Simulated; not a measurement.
# Pb2Pd4Gd4, PBE: a self-consistent calculation at fixed positions

Program: an electronic-structure code (development build), plane waves with its own PAW datasets. The cell matches entry 1532874 of the Crystallography Open Database, at 1.025 times its volume per atom.

## Input

Lengths are in Å, energies in eV and positions fractional. Keys for the starting density, mixing and convergence are left out.

```yaml
crystal:
  lattice:
    - [7.847447, 0.0, 0.0]
    - [0.0, 7.847447, 0.0]
    - [0.0, 0.0, 3.751558]
  atoms:
    - { symbol: Pb, position: [0.0, 0.0, 0.0] }
    - { symbol: Pb, position: [0.5, 0.5, 0.0] }
    - { symbol: Pd, position: [0.3762, 0.8762, 0.0] }
    - { symbol: Pd, position: [0.1238, 0.3762, 0.0] }
    - { symbol: Pd, position: [0.6238, 0.1238, 0.0] }
    - { symbol: Pd, position: [0.8762, 0.6238, 0.0] }
    - { symbol: Gd, position: [0.1746, 0.6746, 0.5] }
    - { symbol: Gd, position: [0.3254, 0.1746, 0.5] }
    - { symbol: Gd, position: [0.8254, 0.3254, 0.5] }
    - { symbol: Gd, position: [0.6746, 0.8254, 0.5] }
kpoints:
  mp_grid: { grid: [3, 3, 5], shift: [0.5, 0.5, 0.5] }
magnetization:
  spin_polarized: false
scf:
  occupations: { method: fermi_dirac }
  lower_state_search: "off"
hamiltonian:
  pseudopotentials: { kind: paw }
  xc: pbe
basis:
  ecutwfc: 420
```

## Result

- Free energy: -89013.0576 eV per cell, -8901.3058 eV per atom (its zero depends on the PAW datasets)
- Energy extrapolated to zero smearing: -89011.3427 eV per cell
- Valence electrons: 172
- k-points at the start of the run: 9
- Spin: not polarised

Electrons near each atom are the smooth valence density's integral over a sphere (radii in Å: Pb 1.40, Pd 1.40, Gd 1.40). The spheres may overlap, only waves up to 11 Å⁻¹ are summed, and the values aren't ionic charges.

| Atom | Electrons |
|---|---|
| Pb 1 | 12.08 |
| Pb 2 | 12.08 |
| Pd 3 | 17.34 |
| Pd 4 | 17.34 |
| Pd 5 | 17.34 |
| Pd 6 | 17.34 |
| Gd 7 | 15.88 |
| Gd 8 | 15.88 |
| Gd 9 | 15.88 |
| Gd 10 | 15.88 |

Long-wave Fourier components of the smooth valence density, as the integral over the cell of the density times exp(-iG·r), in electrons:

| h k l | d, Å | Re | Im |
|---|---|---|---|
| 1 1 0 | 5.549 | -21.6 | 0.00 |
| 1 -1 0 | 5.549 | -21.6 | 0.00 |
| 0 2 0 | 3.924 | -9.97 | 0.00 |
| 2 0 0 | 3.924 | -9.97 | 0.00 |
| 0 0 1 | 3.752 | 23.0 | 0.00 |
| 1 2 0 | 3.510 | 2.27 | 0.00 |
| 1 -2 0 | 3.510 | -2.27 | 0.00 |
| 2 1 0 | 3.510 | -2.27 | 0.00 |
| 2 -1 0 | 3.510 | 2.27 | 0.00 |
| 1 1 1 | 3.108 | 0.22 | 0.00 |
| 1 1 -1 | 3.108 | 0.22 | 0.00 |
| 1 -1 1 | 3.108 | 0.22 | 0.00 |
| 1 -1 -1 | 3.108 | 0.22 | 0.00 |
| 2 2 0 | 2.775 | 27.1 | 0.00 |

This state isn't known to be the ground state. Spin polarisation was switched off, and a magnetic state may lie much lower.
